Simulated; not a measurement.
# Be2, RPBE with spin-orbit coupling: a self-consistent calculation at fixed positions

Program: an electronic-structure code (development build), plane waves with its own PAW datasets. The cell matches entry 9012009 of the Crystallography Open Database, at 1.027 times its volume per atom.

## Input

Lengths are in Å, energies in eV and positions fractional. Keys for the starting density, mixing and convergence are left out.

```yaml
crystal:
  lattice:
    - [2.30631576, 0.0, 0.0]
    - [-1.15315788, 1.99732716, 0.0]
    - [0.0, 0.0, 3.61647019]
  atoms:
    - { symbol: Be, position: [0.33333, 0.66667, 0.25] }
    - { symbol: Be, position: [0.66666, 0.33333, 0.75] }
kpoints:
  mp_grid: { grid: [9, 9, 5], shift: [0.0, 0.0, 0.5] }
magnetization:
  noncollinear: true
  spin_orbit: true
scf:
  occupations: { method: fermi_dirac }
hamiltonian:
  pseudopotentials: { kind: paw_fr }
  xc: rpbe
basis:
  ecutwfc: 420
```

## Result

- Free energy: -187.3776 eV per cell, -93.6888 eV per atom (its zero depends on the PAW datasets)
- Energy extrapolated to zero smearing: -187.3753 eV per cell
- Valence electrons: 4
- k-points at the start of the run: 36
- Spin: spinor wavefunctions, with every site's spin moment under 0.01 μB

Electrons near each atom are the smooth valence density's integral over a sphere (radii in Å: Be 1.31). The spheres may overlap, only waves up to 11 Å⁻¹ are summed, and the values aren't ionic charges.

| Atom | Electrons |
|---|---|
| Be 1 | 2.28 |
| Be 2 | 2.28 |

Long-wave Fourier components of the smooth valence density, as its integral over the cell times exp(-iG·r), in electrons:

| h k l | d, Å | Re | Im |
|---|---|---|---|
| 0 1 0 | 1.997 | -0.08 | 0.00 |
| 1 0 0 | 1.997 | -0.08 | 0.00 |
| 1 -1 0 | 1.997 | -0.08 | 0.00 |
| 0 0 2 | 1.808 | 0.06 | 0.00 |
| 0 1 1 | 1.748 | -0.09 | 0.00 |
| 0 1 -1 | 1.748 | 0.09 | 0.00 |
| 1 0 1 | 1.748 | 0.09 | 0.00 |
| 1 0 -1 | 1.748 | -0.09 | 0.00 |
| 1 -1 1 | 1.748 | -0.09 | 0.00 |
| 1 -1 -1 | 1.748 | 0.09 | 0.00 |
| 0 1 2 | 1.341 | -0.04 | 0.00 |
| 0 1 -2 | 1.341 | -0.04 | 0.00 |
| 1 0 2 | 1.341 | -0.04 | 0.00 |
| 1 0 -2 | 1.341 | -0.04 | 0.00 |

This state isn't known to be the ground state.
